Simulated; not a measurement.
# AsSn3, PBE: a self-consistent calculation at fixed positions

Program: an electronic-structure code (development build), plane waves with its own PAW datasets. The cell is a known structure type with other elements put in, at an estimated volume. It was generated, and needn't be a real material.

## Input

Lengths are in Å, energies in eV and positions fractional. Keys for the starting density, mixing and convergence are left out.

```yaml
crystal:
  lattice:
    - [4.589214, 0.0, 0.0]
    - [0.0, 4.589214, 0.0]
    - [0.0, 0.0, 4.589214]
  atoms:
    - { symbol: As, position: [0.0, 0.0, 0.0] }
    - { symbol: Sn, position: [0.0, 0.5, 0.5] }
    - { symbol: Sn, position: [0.5, 0.0, 0.5] }
    - { symbol: Sn, position: [0.5, 0.5, 0.0] }
kpoints:
  mp_grid: { grid: [4, 4, 4], shift: [0.5, 0.5, 0.5] }
magnetization:
  spin_polarized: false
scf:
  occupations: { method: cold, width: 0.0881 }
  lower_state_search: "off"
hamiltonian:
  pseudopotentials: { kind: paw }
  xc: pbe
basis:
  ecutwfc: 420
```

## Result

- Free energy: -22928.0139 eV per cell, -5732.0035 eV per atom (its zero depends on the PAW datasets)
- Energy extrapolated to zero smearing: -22928.0111 eV per cell
- Valence electrons: 57
- k-points at the start of the run: 4
- Spin: not polarised

Electrons near each atom are the smooth valence density's integral over a sphere (radii in Å: As 1.40, Sn 1.40). The spheres may overlap, only waves up to 11 Å⁻¹ are summed, and the values aren't ionic charges.

| Atom | Electrons |
|---|---|
| As 1 | 13.78 |
| Sn 2 | 12.15 |
| Sn 3 | 12.15 |
| Sn 4 | 12.15 |

Long-wave Fourier components of the smooth valence density, as its integral over the cell times exp(-iG·r), in electrons:

| h k l | d, Å | Re | Im |
|---|---|---|---|
| 0 0 1 | 4.589 | 1.64 | 0.00 |
| 0 1 0 | 4.589 | 1.64 | 0.00 |
| 1 0 0 | 4.589 | 1.64 | 0.00 |
| 0 1 1 | 3.245 | 1.89 | 0.00 |
| 0 1 -1 | 3.245 | 1.89 | 0.00 |
| 1 0 1 | 3.245 | 1.89 | 0.00 |
| 1 0 -1 | 3.245 | 1.89 | 0.00 |
| 1 1 0 | 3.245 | 1.89 | 0.00 |
| 1 -1 0 | 3.245 | 1.89 | 0.00 |
| 1 1 1 | 2.650 | 30.8 | 0.00 |
| 1 1 -1 | 2.650 | 30.8 | 0.00 |
| 1 -1 1 | 2.650 | 30.8 | 0.00 |
| 1 -1 -1 | 2.650 | 30.8 | 0.00 |
| 0 0 2 | 2.295 | 26.7 | 0.00 |

This state isn't known to be the ground state.
